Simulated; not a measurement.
# Zn2Th4, PBE: a self-consistent calculation at fixed positions

Program: an electronic-structure code (development build), plane waves with its own PAW datasets. The cell is strained, with displaced atoms. It was generated, and needn't be a real material.

## Input

Lengths are in Å, energies in eV and positions fractional. Keys for the starting density, mixing and convergence are left out.

```yaml
crystal:
  lattice:
    - [0.014816, 0.027516, 5.645853]
    - [3.671719, -3.730734, 2.814381]
    - [3.744087, 3.817917, -2.794443]
  atoms:
    - { symbol: Zn, position: [0.259047, 0.993563, 0.994581] }
    - { symbol: Zn, position: [0.760749, 0.957233, 0.001328] }
    - { symbol: Th, position: [0.629785, 0.541105, 0.837949] }
    - { symbol: Th, position: [0.155042, 0.219312, 0.471987] }
    - { symbol: Th, position: [0.387686, 0.486997, 0.229608] }
    - { symbol: Th, position: [0.817912, 0.834133, 0.492113] }
kpoints:
  mp_grid: { grid: [4, 4, 4], shift: [0.0, 0.0, 0.5] }
magnetization:
  spin_polarized: false
scf:
  occupations: { method: fermi_dirac }
  lower_state_search: "off"
hamiltonian:
  pseudopotentials: { kind: paw }
  xc: pbe
basis:
  ecutwfc: 420
```

## Result

- Free energy: -59572.8337 eV per cell, -9928.8056 eV per atom (its zero depends on the PAW datasets)
- Energy extrapolated to zero smearing: -59572.7175 eV per cell
- Valence electrons: 72
- k-points at the start of the run: 32
- Spin: not polarised

Electrons near each atom are the smooth valence density's integral over a sphere (radii in Å: Zn 1.40, Th 1.40). The spheres may overlap, only waves up to 11 Å⁻¹ are summed, and the values aren't ionic charges.

| Atom | Electrons |
|---|---|
| Zn 1 | 11.44 |
| Zn 2 | 11.45 |
| Th 3 | 8.65 |
| Th 4 | 8.64 |
| Th 5 | 8.66 |
| Th 6 | 8.67 |

Long-wave Fourier components of the smooth valence density, as the integral over the cell of the density times exp(-iG·r), in electrons:

| h k l | d, Å | Re | Im |
|---|---|---|---|
| 0 0 1 | 5.361 | 10.2 | -2.75 |
| 0 1 0 | 5.238 | 10.4 | 3.72 |
| 1 0 0 | 4.548 | -3.27 | 1.16 |
| 1 1 -1 | 4.506 | -0.88 | -2.68 |
| 1 1 0 | 4.503 | -2.92 | -0.66 |
| 1 0 -1 | 4.481 | -0.74 | 1.09 |
| 0 1 -1 | 3.787 | 13.6 | 3.34 |
| 0 1 1 | 3.707 | 8.83 | 5.05 |
| 1 0 1 | 2.930 | -9.46 | 0.90 |
| 1 1 -2 | 2.901 | -13.9 | -0.45 |
| 1 1 1 | 2.899 | 8.95 | -2.34 |
| 1 -1 0 | 2.883 | 14.2 | 1.46 |
| 1 0 -2 | 2.877 | 8.24 | 2.15 |
| 1 2 -1 | 2.868 | 6.62 | -3.24 |

This state isn't known to be the ground state.
